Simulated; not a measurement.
# GaPbK2Se4, PBE: a self-consistent calculation at fixed positions

Program: an electronic-structure code (development build), plane waves with its own PAW datasets. The cell is a known structure type with other elements put in, then strained and with its atoms displaced. It was generated, and needn't be a real material.

## Input

Lengths are in Å, energies in eV and positions fractional. Keys for the starting density, mixing and convergence are left out.

```yaml
crystal:
  lattice:
    - [-4.060823, 4.061959, 3.499672]
    - [4.059177, -4.061759, 3.497527]
    - [4.057782, 4.058717, -3.499439]
  atoms:
    - { symbol: Ga, position: [0.497823, 0.496716, 0.993011] }
    - { symbol: Pb, position: [0.997624, 0.001796, 0.998207] }
    - { symbol: K, position: [0.4898, 0.989723, 0.496259] }
    - { symbol: K, position: [0.990457, 0.492741, 0.503742] }
    - { symbol: Se, position: [0.557324, 0.559711, 0.650924] }
    - { symbol: Se, position: [0.433997, 0.090294, 0.9945] }
    - { symbol: Se, position: [0.910036, 0.90657, 0.339623] }
    - { symbol: Se, position: [0.095727, 0.437712, 0.002293] }
kpoints:
  mp_grid: { grid: [4, 4, 3], shift: [0.0, 0.0, 0.5] }
magnetization:
  spin_polarized: false
scf:
  occupations: { method: fermi_dirac }
  lower_state_search: "off"
hamiltonian:
  pseudopotentials: { kind: paw }
  xc: pbe
basis:
  ecutwfc: 420
```

## Result

- Free energy: -40647.2619 eV per cell, -5080.9077 eV per atom (its zero depends on the PAW datasets)
- Energy extrapolated to zero smearing: -40647.2073 eV per cell
- Valence electrons: 109
- k-points at the start of the run: 26
- Spin: not polarised

Electrons near each atom are the smooth valence density's integral over a sphere (radii in Å: Ga 1.40, Pb 1.40, K 1.40, Se 1.40). The spheres may overlap, only waves up to 11 Å⁻¹ are summed, and the values aren't ionic charges.

| Atom | Electrons |
|---|---|
| Ga 1 | 11.88 |
| Pb 2 | 12.08 |
| K 3 | 7.84 |
| K 4 | 7.84 |
| Se 5 | 14.98 |
| Se 6 | 14.98 |
| Se 7 | 14.98 |
| Se 8 | 14.99 |

Long-wave Fourier components of the smooth valence density, as its integral over the cell times exp(-iG·r), in electrons:

| h k l | d, Å | Re | Im |
|---|---|---|---|
| 1 -1 0 | 5.743 | 21.0 | 0.10 |
| 0 0 1 | 5.739 | 20.8 | 0.45 |
| 1 0 -1 | 5.301 | -2.53 | 0.89 |
| 1 0 0 | 5.301 | -2.76 | -1.15 |
| 0 1 -1 | 5.301 | -2.56 | 0.07 |
| 0 1 0 | 5.299 | -2.71 | -0.20 |
| 1 -1 1 | 4.060 | 4.14 | 0.37 |
| 1 -1 -1 | 4.059 | 3.87 | 0.39 |
| 1 1 -1 | 3.499 | -17.6 | 1.49 |
| 2 -1 0 | 3.224 | -0.05 | 32.6 |
| 2 -1 -1 | 3.224 | 0.32 | 35.1 |
| 1 -2 1 | 3.224 | -0.06 | -32.8 |
| 1 -2 0 | 3.223 | -0.64 | -32.8 |
| 0 1 -2 | 3.223 | -1.48 | -34.2 |

This state isn't known to be the ground state.
